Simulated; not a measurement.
# ZrCo3B2, PBE: a self-consistent calculation at fixed positions

Program: an electronic-structure code (development build), plane waves with its own PAW datasets. The cell matches entry 1510632 of the Crystallography Open Database, at 1.027 times its volume per atom.

## Input

Lengths are in Å, energies in eV and positions fractional. Keys for the starting density, mixing and convergence are left out.

```yaml
crystal:
  lattice:
    - [2.453033, 4.248776, 0.0]
    - [-2.453033, 4.248776, 0.0]
    - [0.0, 0.0, 3.069948]
  atoms:
    - { symbol: Zr, position: [0.0, 0.0, 0.0] }
    - { symbol: Co, position: [0.5, 0.5, 0.5] }
    - { symbol: Co, position: [0.5, 0.0, 0.5] }
    - { symbol: Co, position: [0.0, 0.5, 0.5] }
    - { symbol: B, position: [0.3333, 0.3334, 0.0] }
    - { symbol: B, position: [0.6666, 0.6667, 0.0] }
kpoints:
  mp_grid: { grid: [4, 4, 6], shift: [0.0, 0.0, 0.0] }
magnetization:
  spin_polarized: false
scf:
  occupations: { method: fermi_dirac }
  lower_state_search: "off"
hamiltonian:
  pseudopotentials: { kind: paw }
  xc: pbe
basis:
  ecutwfc: 420
```

## Result

- Free energy: -19877.5841 eV per cell, -3312.9307 eV per atom (its zero depends on the PAW datasets)
- Energy extrapolated to zero smearing: -19877.5356 eV per cell
- Valence electrons: 69
- k-points at the start of the run: 28
- Spin: not polarised

Electrons near each atom are the smooth valence density's integral over a sphere (radii in Å: Zr 1.40, Co 1.39, B 1.15). The spheres may overlap, only waves up to 11 Å⁻¹ are summed, and the values aren't ionic charges.

| Atom | Electrons |
|---|---|
| Zr 1 | 9.93 |
| Co 2 | 17.45 |
| Co 3 | 17.45 |
| Co 4 | 17.45 |
| B 5 | 3.07 |
| B 6 | 3.07 |

Long-wave Fourier components of the smooth valence density, as its integral over the cell times exp(-iG·r), in electrons:

| h k l | d, Å | Re | Im |
|---|---|---|---|
| 0 1 0 | 4.249 | -8.37 | 0.00 |
| 1 0 0 | 4.249 | -8.37 | 0.00 |
| 1 1 0 | 4.249 | -8.37 | 0.00 |
| 0 0 1 | 3.070 | -29.4 | 0.00 |
| 0 1 1 | 2.488 | 14.9 | 0.00 |
| 0 1 -1 | 2.488 | 14.9 | 0.00 |
| 1 0 1 | 2.488 | 14.9 | 0.00 |
| 1 0 -1 | 2.488 | 14.9 | 0.00 |
| 1 1 1 | 2.488 | 14.9 | 0.00 |
| 1 1 -1 | 2.488 | 14.9 | 0.00 |
| 1 -1 0 | 2.453 | -4.92 | 0.00 |
| 1 2 0 | 2.453 | -4.92 | 0.00 |
| 2 1 0 | 2.453 | -4.92 | 0.00 |
| 0 2 0 | 2.124 | 33.0 | 0.00 |

This state isn't known to be the ground state.
